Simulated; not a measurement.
# Cu2Sn4, a composed functional: a self-consistent calculation at fixed positions

Program: an electronic-structure code (development build), plane waves with its own PAW datasets. The cell is a known structure type with other elements put in, then strained and with its atoms displaced. It was generated, and needn't be a real material.

## Input

Lengths are in Å, energies in eV and positions fractional. Keys for the starting density, mixing and convergence are left out.

```yaml
crystal:
  lattice:
    - [4.683752, 0.011526, 0.0297]
    - [-2.331894, 4.082284, 0.001415]
    - [0.047747, 0.030193, 7.507674]
  atoms:
    - { symbol: Cu, position: [0.022066, 0.050597, 0.265185] }
    - { symbol: Cu, position: [0.993716, 0.967721, 0.775035] }
    - { symbol: Sn, position: [0.272633, 0.637127, 0.475712] }
    - { symbol: Sn, position: [0.66368, 0.3062, 0.931589] }
    - { symbol: Sn, position: [0.269513, 0.617376, 0.059643] }
    - { symbol: Sn, position: [0.732828, 0.384633, 0.523589] }
kpoints:
  mp_grid: { grid: [3, 3, 1], shift: [0, 0, 0] }
magnetization:
  spin_polarized: false
scf:
  occupations: { method: fermi_dirac }
hamiltonian:
  pseudopotentials: { kind: paw }
  xc:
    exchange: pbe
    correlation: pbe
    exx: { coeff: 0.36, omega: 0.281 }
basis:
  ecutwfc: 420
```

## Result

The hybrid ran on the mesh above. Its free energy and density were then corrected to a 5×5×3 mesh, by adding the change that a PBE run showed between the two meshes.

- Free energy: -37363.8226 eV per cell, -6227.3038 eV per atom (its zero depends on the PAW datasets)
- Valence electrons: 94
- k-points at the start of the run: 5
- Spin: not polarised

Electrons near each atom are the smooth valence density's integral over a sphere (radii in Å: Cu 1.40, Sn 1.40). The spheres may overlap, only waves up to 11 Å⁻¹ are summed, and the values aren't ionic charges.

| Atom | Electrons |
|---|---|
| Cu 1 | 18.21 |
| Cu 2 | 18.19 |
| Sn 3 | 12.52 |
| Sn 4 | 12.22 |
| Sn 5 | 12.23 |
| Sn 6 | 12.51 |

Long-wave Fourier components of the smooth valence density, as its integral over the cell times exp(-iG·r), in electrons:

| h k l | d, Å | Re | Im |
|---|---|---|---|
| 0 0 1 | 7.507 | -0.63 | 0.45 |
| 0 1 0 | 4.088 | 6.36 | -3.55 |
| 1 0 0 | 4.072 | 23.4 | -2.94 |
| 1 -1 0 | 4.056 | 7.53 | -0.02 |
| 0 0 2 | 3.753 | 0.86 | 8.76 |
| 1 0 1 | 3.602 | -14.5 | -2.62 |
| 0 1 1 | 3.602 | 4.46 | -0.61 |
| 1 -1 1 | 3.579 | 15.4 | -0.01 |
| 0 1 -1 | 3.578 | 4.67 | -3.46 |
| 1 -1 -1 | 3.558 | -11.2 | 0.78 |
| 1 0 -1 | 3.557 | 10.0 | 0.43 |
| 1 0 2 | 2.781 | -37.6 | 4.80 |
| 0 1 2 | 2.776 | -36.7 | 10.3 |
| 1 -1 2 | 2.764 | -36.7 | 6.01 |

This state isn't known to be the ground state.
